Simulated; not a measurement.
# Rh3BTm, PBE +U with spin-orbit coupling: a self-consistent calculation at fixed positions

Program: an electronic-structure code (development build), plane waves with its own PAW datasets. The cell is strained, with displaced atoms. It was generated, and needn't be a real material.

## Input

Lengths are in Å, energies in eV and positions fractional. Keys for the starting density, mixing and convergence are left out.

```yaml
crystal:
  lattice:
    - [4.107519, 0.01609, 0.000261]
    - [0.01609, 4.104741, 0.010955]
    - [0.000261, 0.010955, 4.116799]
  atoms:
    - { symbol: Rh, position: [0.98518, 0.509102, 0.521279] }
    - { symbol: Rh, position: [0.47595, 0.05499, 0.523528] }
    - { symbol: Rh, position: [0.526627, 0.498745, 0.02387] }
    - { symbol: B, position: [0.506002, 0.519854, 0.513508] }
    - { symbol: Tm, position: [0.028577, 0.013947, 0.999383] }
kpoints:
  mp_grid: { grid: [5, 5, 5], shift: [0.5, 0.5, 0.0] }
magnetization:
  noncollinear: true
  spin_orbit: true
scf:
  occupations: { method: fermi_dirac }
hamiltonian:
  pseudopotentials: { kind: paw_fr }
  xc: pbe
  hubbard:
    projectors: all-electron-ortho-atomic
    sites: [{ species: Rh, l: d, u_eff: 4.88 }]
basis:
  ecutwfc: 420
```

## Result

- Free energy: -32289.3600 eV per cell, -6457.8720 eV per atom (its zero depends on the PAW datasets)
- Energy extrapolated to zero smearing: -32289.1184 eV per cell
- Valence electrons: 77
- k-points at the start of the run: 63
- Spin: spinor wavefunctions, with every site's spin moment under 0.01 μB

Electrons near each atom are the smooth valence density's integral over a sphere (radii in Å: Rh 1.40, B 1.15, Tm 1.40). The spheres may overlap, only waves up to 11 Å⁻¹ are summed, and the values aren't ionic charges.

| Atom | Electrons |
|---|---|
| Rh 1 | 16.72 |
| Rh 2 | 16.77 |
| Rh 3 | 16.70 |
| B 4 | 3.65 |
| Tm 5 | 20.95 |

Eigenvalues of the Hubbard occupation matrices (spin and orbital together):

- Rh 1 4d: 0.76 0.76 0.79 0.79 0.84 0.84 0.89 0.89 0.94 0.94
- Rh 2 4d: 0.77 0.77 0.79 0.79 0.84 0.84 0.89 0.89 0.94 0.94
- Rh 3 4d: 0.75 0.75 0.79 0.79 0.84 0.84 0.90 0.90 0.94 0.94

Long-wave Fourier components of the smooth valence density, as its integral over the cell times exp(-iG·r), in electrons:

| h k l | d, Å | Re | Im |
|---|---|---|---|
| 0 0 1 | 4.117 | 3.24 | 1.97 |
| 1 0 0 | 4.107 | 3.12 | -1.74 |
| 0 1 0 | 4.105 | 2.31 | -5.21 |
| 1 1 0 | 2.915 | 5.63 | -4.29 |
| 0 1 1 | 2.914 | 7.23 | 2.97 |
| 1 0 1 | 2.908 | 6.40 | 0.89 |
| 1 0 -1 | 2.908 | 5.66 | -1.88 |
| 0 1 -1 | 2.899 | 6.34 | -0.23 |
| 1 -1 0 | 2.892 | 7.28 | -9.73 |
| 1 1 1 | 2.383 | 36.8 | -9.61 |
| 1 1 -1 | 2.375 | 37.4 | -2.56 |
| 1 -1 -1 | 2.371 | 35.8 | 5.91 |
| 1 -1 1 | 2.362 | 36.8 | -0.79 |
| 0 0 2 | 2.058 | 32.5 | -5.96 |

A later search on this cell and these settings reached a lower state, so the state above isn't the ground state. An open f shell has many self-consistent states, and a run often ends in a higher one.
